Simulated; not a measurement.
# Ho2Cl2O4H4, PBE: a self-consistent calculation at fixed positions

Program: an electronic-structure code (development build), plane waves with its own PAW datasets. The cell is strained, with displaced atoms. It was generated, and needn't be a real material.

## Input

Lengths are in Å, energies in eV and positions fractional. Keys for the starting density, mixing and convergence are left out.

```yaml
crystal:
  lattice:
    - [6.533628, -0.279114, -0.128325]
    - [-0.162723, 3.703284, -0.050397]
    - [-2.170576, -0.000854, 6.407405]
  atoms:
    - { symbol: Ho, position: [0.281697, 0.259161, 0.110332] }
    - { symbol: Ho, position: [0.714155, 0.759874, 0.878777] }
    - { symbol: Cl, position: [0.23402, 0.735874, 0.442726] }
    - { symbol: Cl, position: [0.762143, 0.249434, 0.562896] }
    - { symbol: O, position: [0.086708, 0.761282, 0.889359] }
    - { symbol: O, position: [0.898161, 0.232117, 0.083897] }
    - { symbol: H, position: [0.12541, 0.715573, 0.773628] }
    - { symbol: H, position: [0.882419, 0.260128, 0.22583] }
    - { symbol: O, position: [0.553719, 0.76612, 0.175847] }
    - { symbol: O, position: [0.450464, 0.273121, 0.841463] }
    - { symbol: H, position: [0.660355, 0.729104, 0.321754] }
    - { symbol: H, position: [0.3416, 0.272627, 0.693734] }
kpoints:
  mp_grid: { grid: [3, 5, 3], shift: [0.0, 0.0, 0.5] }
magnetization:
  spin_polarized: false
scf:
  occupations: { method: fermi_dirac }
  lower_state_search: "off"
hamiltonian:
  pseudopotentials: { kind: paw }
  xc: pbe
basis:
  ecutwfc: 420
```

## Result

- Free energy: -27137.8332 eV per cell, -2261.4861 eV per atom (its zero depends on the PAW datasets)
- Energy extrapolated to zero smearing: -27137.0813 eV per cell
- Valence electrons: 84
- k-points at the start of the run: 23
- Spin: not polarised

Electrons near each atom are the smooth valence density's integral over a sphere (radii in Å: Ho 1.40, Cl 1.28, O 0.95, H 0.66). The spheres may overlap, only waves up to 11 Å⁻¹ are summed, and the values aren't ionic charges.

| Atom | Electrons |
|---|---|
| Ho 1 | 18.73 |
| Ho 2 | 18.79 |
| Cl 3 | 6.21 |
| Cl 4 | 6.21 |
| O 5 | 5.88 |
| O 6 | 5.82 |
| H 7 | 1.18 |
| H 8 | 0.95 |
| O 9 | 5.76 |
| O 10 | 5.79 |
| H 11 | 0.94 |
| H 12 | 0.94 |

Long-wave Fourier components of the smooth valence density, as its integral over the cell times exp(-iG·r), in electrons:

| h k l | d, Å | Re | Im |
|---|---|---|---|
| 0 0 1 | 6.361 | 30.8 | 1.66 |
| 1 0 0 | 6.128 | -7.70 | 0.48 |
| 1 0 -1 | 5.432 | 14.6 | -0.79 |
| 1 0 1 | 3.812 | -18.8 | 0.25 |
| 0 1 0 | 3.692 | 0.08 | 0.03 |
| 1 0 -2 | 3.323 | 21.9 | -1.17 |
| 1 -1 0 | 3.298 | 18.7 | 2.62 |
| 0 1 -1 | 3.236 | 14.1 | -1.72 |
| 2 0 -1 | 3.222 | -12.7 | 0.83 |
| 0 0 2 | 3.181 | 5.55 | 1.16 |
| 0 1 1 | 3.152 | -12.1 | -1.47 |
| 1 -1 -1 | 3.135 | 15.4 | 0.35 |
| 2 0 0 | 3.064 | -21.6 | -0.72 |
| 1 1 0 | 3.042 | -16.5 | 2.50 |

This state isn't known to be the ground state.
